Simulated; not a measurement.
# Mg2Cl2O6, r2SCAN: a self-consistent calculation at fixed positions

Program: an electronic-structure code (development build), plane waves with its own PAW datasets. The cell is a known structure type with other elements put in, at an estimated volume. It was generated, and needn't be a real material.

## Input

Lengths are in Å, energies in eV and positions fractional. Keys for the starting density, mixing and convergence are left out.

```yaml
crystal:
  lattice:
    - [5.26664, 0.0, 0.0]
    - [-2.63332, 4.561044, 0.0]
    - [-2.63332, 1.520348, 5.709119]
  atoms:
    - { symbol: Mg, position: [0.0, 0.0, 0.0] }
    - { symbol: Mg, position: [0.5, 0.5, 0.5] }
    - { symbol: Cl, position: [0.25, 0.75, 0.75] }
    - { symbol: Cl, position: [0.75, 0.25, 0.25] }
    - { symbol: O, position: [0.5272, 0.75, 0.75] }
    - { symbol: O, position: [0.25, 0.0272, 0.75] }
    - { symbol: O, position: [0.9728, 0.4728, 0.75] }
    - { symbol: O, position: [0.4728, 0.25, 0.25] }
    - { symbol: O, position: [0.75, 0.9728, 0.25] }
    - { symbol: O, position: [0.0272, 0.5272, 0.25] }
kpoints:
  mp_grid: { grid: [4, 4, 3], shift: [0.5, 0.5, 0.5] }
magnetization:
  spin_polarized: false
scf:
  occupations: { method: fermi_dirac }
  lower_state_search: "off"
hamiltonian:
  pseudopotentials: { kind: paw }
  xc: r2scan
basis:
  ecutwfc: 500
```

## Result

- Free energy: -9414.8158 eV per cell, -941.4816 eV per atom (its zero depends on the PAW datasets)
- Energy extrapolated to zero smearing: -9414.7472 eV per cell
- Valence electrons: 70
- k-points at the start of the run: 16
- Spin: not polarised

Electrons near each atom are the smooth valence density's integral over a sphere (radii in Å: Mg 1.40, Cl 1.28, O 0.95). The spheres may overlap, only waves up to 11 Å⁻¹ are summed, and the values aren't ionic charges.

| Atom | Electrons |
|---|---|
| Mg 1 | 8.62 |
| Mg 2 | 8.62 |
| Cl 3 | 9.58 |
| Cl 4 | 9.58 |
| O 5 | 5.98 |
| O 6 | 5.98 |
| O 7 | 5.98 |
| O 8 | 5.98 |
| O 9 | 5.98 |
| O 10 | 5.98 |

Long-wave Fourier components of the smooth valence density, as its integral over the cell times exp(-iG·r), in electrons:

| h k l | d, Å | Re | Im |
|---|---|---|---|
| 0 1 1 | 4.026 | -0.14 | 0.00 |
| 1 0 -1 | 4.026 | -0.14 | 0.00 |
| 1 -1 0 | 4.026 | -0.14 | 0.00 |
| 0 1 -1 | 3.122 | 26.8 | 0.00 |
| 1 0 1 | 3.122 | 26.8 | 0.00 |
| 1 -1 -2 | 3.122 | 26.8 | 0.00 |
| 0 0 2 | 2.855 | -17.4 | 0.00 |
| 1 1 0 | 2.633 | 8.30 | 0.00 |
| 1 -2 -1 | 2.633 | 8.30 | 0.00 |
| 2 -1 -1 | 2.633 | 8.30 | 0.00 |
| 1 1 1 | 2.391 | 17.4 | 0.00 |
| 1 1 -1 | 2.391 | -17.4 | 0.00 |
| 1 -2 0 | 2.391 | 17.4 | 0.00 |
| 1 -2 -2 | 2.391 | -17.4 | 0.00 |

This state isn't known to be the ground state.
